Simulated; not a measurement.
# Tl2Hg2, HSE06: a self-consistent calculation at fixed positions

Program: an electronic-structure code (development build), plane waves with its own PAW datasets. The cell is strained, with displaced atoms. It was generated, and needn't be a real material.

## Input

Lengths are in Å, energies in eV and positions fractional. Keys for the starting density, mixing and convergence are left out.

```yaml
crystal:
  lattice:
    - [3.663143, -0.01464, -3.673512]
    - [-0.008736, 3.6702, 0.005904]
    - [3.678377, -0.002832, 3.688745]
  atoms:
    - { symbol: Tl, position: [0.050774, 0.491953, 0.5119] }
    - { symbol: Tl, position: [0.514747, 0.499319, 0.01031] }
    - { symbol: Hg, position: [0.004952, 0.979427, 0.023521] }
    - { symbol: Hg, position: [0.498024, 0.008868, 0.499708] }
kpoints:
  mp_grid: { grid: [2, 3, 2], shift: [0, 0, 0] }
magnetization:
  spin_polarized: false
scf:
  occupations: { method: gaussian, width: 0.0315 }
hamiltonian:
  pseudopotentials: { kind: paw }
  xc: hse06
basis:
  ecutwfc: 420
```

## Result

The hybrid ran on the mesh above. Its free energy and density were then corrected to a 4×5×4 mesh, by adding the change that a PBE run showed between the two meshes.

- Free energy: -50528.2465 eV per cell, -12632.0616 eV per atom (its zero depends on the PAW datasets)
- Valence electrons: 66
- k-points at the start of the run: 8
- Spin: not polarised

Electrons near each atom are the smooth valence density's integral over a sphere (radii in Å: Tl 1.40, Hg 1.40). The spheres may overlap, only waves up to 11 Å⁻¹ are summed, and the values aren't ionic charges.

| Atom | Electrons |
|---|---|
| Tl 1 | 11.29 |
| Tl 2 | 11.28 |
| Hg 3 | 18.60 |
| Hg 4 | 18.61 |

Long-wave Fourier components of the smooth valence density, as its integral over the cell times exp(-iG·r), in electrons:

| h k l | d, Å | Re | Im |
|---|---|---|---|
| 0 0 1 | 5.209 | -0.17 | -2.41 |
| 1 0 0 | 5.188 | -0.48 | -3.00 |
| 1 0 -1 | 3.681 | 12.4 | 4.07 |
| 1 0 1 | 3.671 | 12.8 | 2.12 |
| 0 1 0 | 3.670 | 12.1 | 0.60 |
| 1 -1 0 | 3.004 | 0.31 | -1.04 |
| 0 1 -1 | 3.002 | -0.49 | 4.54 |
| 0 1 1 | 2.999 | 0.03 | 0.70 |
| 1 1 0 | 2.988 | 0.17 | 2.98 |
| 0 0 2 | 2.605 | 32.9 | -4.77 |
| 1 -1 -1 | 2.603 | 33.3 | -1.28 |
| 1 -1 1 | 2.602 | 32.4 | -5.99 |
| 1 1 -1 | 2.595 | 33.0 | 0.92 |
| 2 0 0 | 2.594 | 32.1 | -4.91 |

This state isn't known to be the ground state.
